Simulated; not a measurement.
# LuAs, PBE: a self-consistent calculation at fixed positions

Program: an electronic-structure code (development build), plane waves with its own PAW datasets. The cell is a known structure type with other elements put in, at an estimated volume. It was generated, and needn't be a real material.

## Input

Lengths are in Å, energies in eV and positions fractional. Keys for the starting density, mixing and convergence are left out.

```yaml
crystal:
  lattice:
    - [0.0, 2.896742, 2.896742]
    - [2.896742, 0.0, 2.896742]
    - [2.896742, 2.896742, 0.0]
  atoms:
    - { symbol: Lu, position: [0.5, 0.5, 0.5] }
    - { symbol: As, position: [0.0, 0.0, 0.0] }
kpoints:
  mp_grid: { grid: [5, 5, 5], shift: [0.0, 0.0, 0.0] }
magnetization:
  spin_polarized: false
scf:
  occupations: { method: fermi_dirac }
  lower_state_search: "off"
hamiltonian:
  pseudopotentials: { kind: paw }
  xc: pbe
basis:
  ecutwfc: 420
```

## Result

- Free energy: -19591.3919 eV per cell, -9795.6960 eV per atom (its zero depends on the PAW datasets)
- Energy extrapolated to zero smearing: -19591.3869 eV per cell
- Valence electrons: 40
- k-points at the start of the run: 10
- Spin: not polarised

Electrons near each atom are the smooth valence density's integral over a sphere (radii in Å: Lu 1.40, As 1.40). The spheres may overlap, only waves up to 11 Å⁻¹ are summed, and the values aren't ionic charges.

| Atom | Electrons |
|---|---|
| Lu 1 | 22.75 |
| As 2 | 14.20 |

Long-wave Fourier components of the smooth valence density, as its integral over the cell times exp(-iG·r), in electrons:

| h k l | d, Å | Re | Im |
|---|---|---|---|
| 0 1 0 | 3.345 | -7.33 | 0.00 |
| 1 0 0 | 3.345 | -7.33 | 0.00 |
| 1 1 1 | 3.345 | -7.33 | 0.00 |
| 0 0 1 | 3.345 | -7.33 | 0.00 |
| 0 1 1 | 2.897 | 26.6 | 0.00 |
| 1 0 1 | 2.897 | 26.6 | 0.00 |
| 1 1 0 | 2.897 | 26.6 | 0.00 |
| 1 1 2 | 2.048 | 20.1 | 0.00 |
| 1 2 1 | 2.048 | 20.1 | 0.00 |
| 1 -1 0 | 2.048 | 20.1 | 0.00 |
| 2 1 1 | 2.048 | 20.1 | 0.00 |
| 0 1 -1 | 2.048 | 20.1 | 0.00 |
| 1 0 -1 | 2.048 | 20.1 | 0.00 |
| 1 2 2 | 1.747 | -4.68 | 0.00 |

This state isn't known to be the ground state.
